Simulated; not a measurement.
# La2Cu2Os2, r2SCAN: a self-consistent calculation at fixed positions

Program: an electronic-structure code (development build), plane waves with its own PAW datasets. The cell is a known structure type with other elements put in, then strained and with its atoms displaced. It was generated, and needn't be a real material.

## Input

Lengths are in Å, energies in eV and positions fractional. Keys for the starting density, mixing and convergence are left out.

```yaml
crystal:
  lattice:
    - [4.23721, 0.029969, -0.020822]
    - [-2.092651, 3.636083, 0.058109]
    - [-0.038686, 0.102331, 7.701244]
  atoms:
    - { symbol: La, position: [0.010951, 0.995017, 1.0e-06] }
    - { symbol: La, position: [0.999296, 0.996007, 0.502335] }
    - { symbol: Cu, position: [0.332888, 0.655373, 0.241711] }
    - { symbol: Cu, position: [0.663983, 0.329371, 0.751558] }
    - { symbol: Os, position: [0.336873, 0.661379, 0.748687] }
    - { symbol: Os, position: [0.65769, 0.326727, 0.246579] }
kpoints:
  mp_grid: { grid: [5, 5, 3], shift: [0.0, 0.5, 0.5] }
magnetization:
  spin_polarized: false
scf:
  occupations: { method: methfessel_paxton, width: 0.0224 }
  lower_state_search: "off"
hamiltonian:
  pseudopotentials: { kind: paw }
  xc: r2scan
basis:
  ecutwfc: 500
```

## Result

- Free energy: -48586.1598 eV per cell, -8097.6933 eV per atom (its zero depends on the PAW datasets)
- Energy extrapolated to zero smearing: -48586.1598 eV per cell
- Valence electrons: 92
- k-points at the start of the run: 38
- Spin: not polarised

Electrons near each atom are the smooth valence density's integral over a sphere (radii in Å: La 1.40, Cu 1.40, Os 1.40). The spheres may overlap, only waves up to 11 Å⁻¹ are summed, and the values aren't ionic charges.

| Atom | Electrons |
|---|---|
| La 1 | 8.33 |
| La 2 | 8.31 |
| Cu 3 | 18.98 |
| Cu 4 | 18.98 |
| Os 5 | 15.00 |
| Os 6 | 14.99 |

Long-wave Fourier components of the smooth valence density, as its integral over the cell times exp(-iG·r), in electrons:

| h k l | d, Å | Re | Im |
|---|---|---|---|
| 0 0 1 | 7.699 | 1.32 | 0.16 |
| 0 0 2 | 3.849 | -43.0 | -2.21 |
| 1 0 0 | 3.687 | -16.9 | -0.72 |
| 0 1 0 | 3.650 | -16.5 | -0.89 |
| 1 -1 0 | 3.642 | -14.5 | 0.13 |
| 0 1 1 | 3.332 | 7.83 | 0.93 |
| 1 0 1 | 3.331 | -9.68 | -0.55 |
| 1 -1 -1 | 3.320 | -9.41 | 0.54 |
| 1 0 -1 | 3.320 | 8.59 | -0.74 |
| 0 1 -1 | 3.265 | -9.08 | -0.36 |
| 1 -1 1 | 3.264 | 8.51 | -0.66 |
| 0 1 2 | 2.684 | 30.0 | 2.04 |
| 1 -1 -2 | 2.675 | 25.6 | -1.60 |
| 1 0 2 | 2.669 | 27.5 | 0.77 |

This state isn't known to be the ground state.
